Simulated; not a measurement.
# BSr2C2, a composed functional: a self-consistent calculation at fixed positions

Program: an electronic-structure code (development build), plane waves with its own PAW datasets. The cell is a known structure type with other elements put in, then strained and with its atoms displaced. It was generated, and needn't be a real material.

## Input

Lengths are in Å, energies in eV and positions fractional. Keys for the starting density, mixing and convergence are left out.

```yaml
crystal:
  lattice:
    - [-0.01128, 3.73168, 0.039808]
    - [3.696956, -0.01128, -0.005758]
    - [1.852077, 1.79632, -5.904672]
  atoms:
    - { symbol: B, position: [0.978201, 0.024217, 0.973653] }
    - { symbol: Sr, position: [0.327607, 0.381976, 0.307583] }
    - { symbol: Sr, position: [0.662819, 0.606465, 0.707157] }
    - { symbol: C, position: [0.153561, 0.152045, 0.758639] }
    - { symbol: C, position: [0.894662, 0.873945, 0.261112] }
kpoints:
  mp_grid: { grid: [5, 5, 3], shift: [0.0, 0.0, 0.5] }
magnetization:
  spin_polarized: false
scf:
  occupations: { method: fermi_dirac, width: 0.0128 }
  lower_state_search: "off"
hamiltonian:
  pseudopotentials: { kind: paw }
  xc:
    exchange: { pbe: { weight: 1.0, kappa: 1.145, mu: 0.2142 } }
    correlation: pbe
basis:
  ecutwfc: 420
```

## Result

- Free energy: -7746.6507 eV per cell, -1549.3301 eV per atom (its zero depends on the PAW datasets)
- Energy extrapolated to zero smearing: -7746.6495 eV per cell
- Valence electrons: 31
- k-points at the start of the run: 38
- Spin: not polarised

Electrons near each atom are the smooth valence density's integral over a sphere (radii in Å: B 1.15, Sr 1.40, C 1.06). The spheres may overlap, only waves up to 11 Å⁻¹ are summed, and the values aren't ionic charges.

| Atom | Electrons |
|---|---|
| B 1 | 3.63 |
| Sr 2 | 8.24 |
| Sr 3 | 8.24 |
| C 4 | 4.16 |
| C 5 | 3.65 |

Long-wave Fourier components of the smooth valence density, as its integral over the cell times exp(-iG·r), in electrons:

| h k l | d, Å | Re | Im |
|---|---|---|---|
| 0 0 1 | 5.921 | -2.57 | 0.64 |
| 1 0 0 | 3.581 | 0.14 | -0.62 |
| 1 0 1 | 3.537 | -1.70 | -0.21 |
| 0 1 1 | 3.532 | 1.89 | -0.53 |
| 0 1 0 | 3.526 | -3.04 | -0.93 |
| 0 0 2 | 2.960 | -11.2 | 1.89 |
| 1 0 -1 | 2.741 | 6.09 | 0.73 |
| 0 1 2 | 2.702 | 6.50 | 0.45 |
| 0 1 -1 | 2.694 | 4.66 | 0.17 |
| 1 0 2 | 2.683 | 5.46 | 0.98 |
| 1 -1 0 | 2.634 | 12.6 | -0.05 |
| 1 1 1 | 2.618 | 12.7 | -0.96 |
| 1 -1 -1 | 2.422 | -3.23 | -0.22 |
| 1 1 0 | 2.406 | -0.98 | -0.15 |

This state isn't known to be the ground state.
